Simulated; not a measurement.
# Tm4Zn2Si2O8, PBE: a self-consistent calculation at fixed positions

Program: an electronic-structure code (development build), plane waves with its own PAW datasets. The cell is a known structure type with other elements put in, at an estimated volume. It was generated, and needn't be a real material.

## Input

Lengths are in Å, energies in eV and positions fractional. Keys for the starting density, mixing and convergence are left out.

```yaml
crystal:
  lattice:
    - [7.23467, 0.0, 0.0]
    - [0.0, 5.606354, 0.0]
    - [-0.00943, 0.0, 5.400227]
  atoms:
    - { symbol: Tm, position: [0.746, 0.695, 0.997] }
    - { symbol: Tm, position: [0.246, 0.305, 0.497] }
    - { symbol: Tm, position: [0.505, 0.177, 0.997] }
    - { symbol: Tm, position: [0.005, 0.823, 0.497] }
    - { symbol: Zn, position: [0.003, 0.192, 0.999] }
    - { symbol: Zn, position: [0.503, 0.808, 0.499] }
    - { symbol: Si, position: [0.245, 0.688, 0.0] }
    - { symbol: Si, position: [0.745, 0.312, 0.5] }
    - { symbol: O, position: [0.724, 0.601, 0.435] }
    - { symbol: O, position: [0.224, 0.399, 0.935] }
    - { symbol: O, position: [0.556, 0.154, 0.437] }
    - { symbol: O, position: [0.056, 0.846, 0.937] }
    - { symbol: O, position: [0.935, 0.221, 0.359] }
    - { symbol: O, position: [0.435, 0.779, 0.859] }
    - { symbol: O, position: [0.286, 0.689, 0.302] }
    - { symbol: O, position: [0.786, 0.311, 0.802] }
kpoints:
  mp_grid: { grid: [3, 3, 4], shift: [0.5, 0.0, 0.0] }
magnetization:
  spin_polarized: false
scf:
  occupations: { method: fermi_dirac }
  lower_state_search: "off"
hamiltonian:
  pseudopotentials: { kind: paw }
  xc: pbe
basis:
  ecutwfc: 420
```

## Result

- Free energy: -64105.7971 eV per cell, -4006.6123 eV per atom (its zero depends on the PAW datasets)
- Energy extrapolated to zero smearing: -64105.2642 eV per cell
- Valence electrons: 172
- k-points at the start of the run: 14
- Spin: not polarised

Electrons near each atom are the smooth valence density's integral over a sphere (radii in Å: Tm 1.40, Zn 1.40, Si 1.40, O 0.95). The spheres may overlap, only waves up to 11 Å⁻¹ are summed, and the values aren't ionic charges.

| Atom | Electrons |
|---|---|
| Tm 1 | 21.03 |
| Tm 2 | 21.03 |
| Tm 3 | 21.05 |
| Tm 4 | 21.05 |
| Zn 5 | 11.67 |
| Zn 6 | 11.67 |
| Si 7 | 6.78 |
| Si 8 | 6.78 |
| O 9 | 5.82 |
| O 10 | 5.82 |
| O 11 | 5.81 |
| O 12 | 5.81 |
| O 13 | 5.82 |
| O 14 | 5.82 |
| O 15 | 5.83 |
| O 16 | 5.83 |

Long-wave Fourier components of the smooth valence density, as its integral over the cell times exp(-iG·r), in electrons:

| h k l | d, Å | Re | Im |
|---|---|---|---|
| 0 1 0 | 5.606 | 5.06 | 0.00 |
| 1 1 0 | 4.431 | -20.5 | 9.90 |
| 1 -1 0 | 4.431 | 20.5 | -9.90 |
| 1 0 -1 | 4.331 | -11.6 | 23.4 |
| 1 0 1 | 4.324 | -15.0 | 20.8 |
| 0 1 1 | 3.889 | 0.46 | -7.47 |
| 0 1 -1 | 3.889 | -0.46 | -7.47 |
| 2 0 0 | 3.617 | 11.3 | -2.91 |
| 1 1 -1 | 3.428 | -7.87 | -5.61 |
| 1 -1 -1 | 3.428 | -7.87 | -5.61 |
| 1 1 1 | 3.424 | -4.39 | -7.12 |
| 1 -1 1 | 3.424 | -4.39 | -7.12 |
| 2 1 0 | 3.039 | 46.7 | -1.84 |
| 2 -1 0 | 3.039 | 46.7 | -1.84 |

This state isn't known to be the ground state.
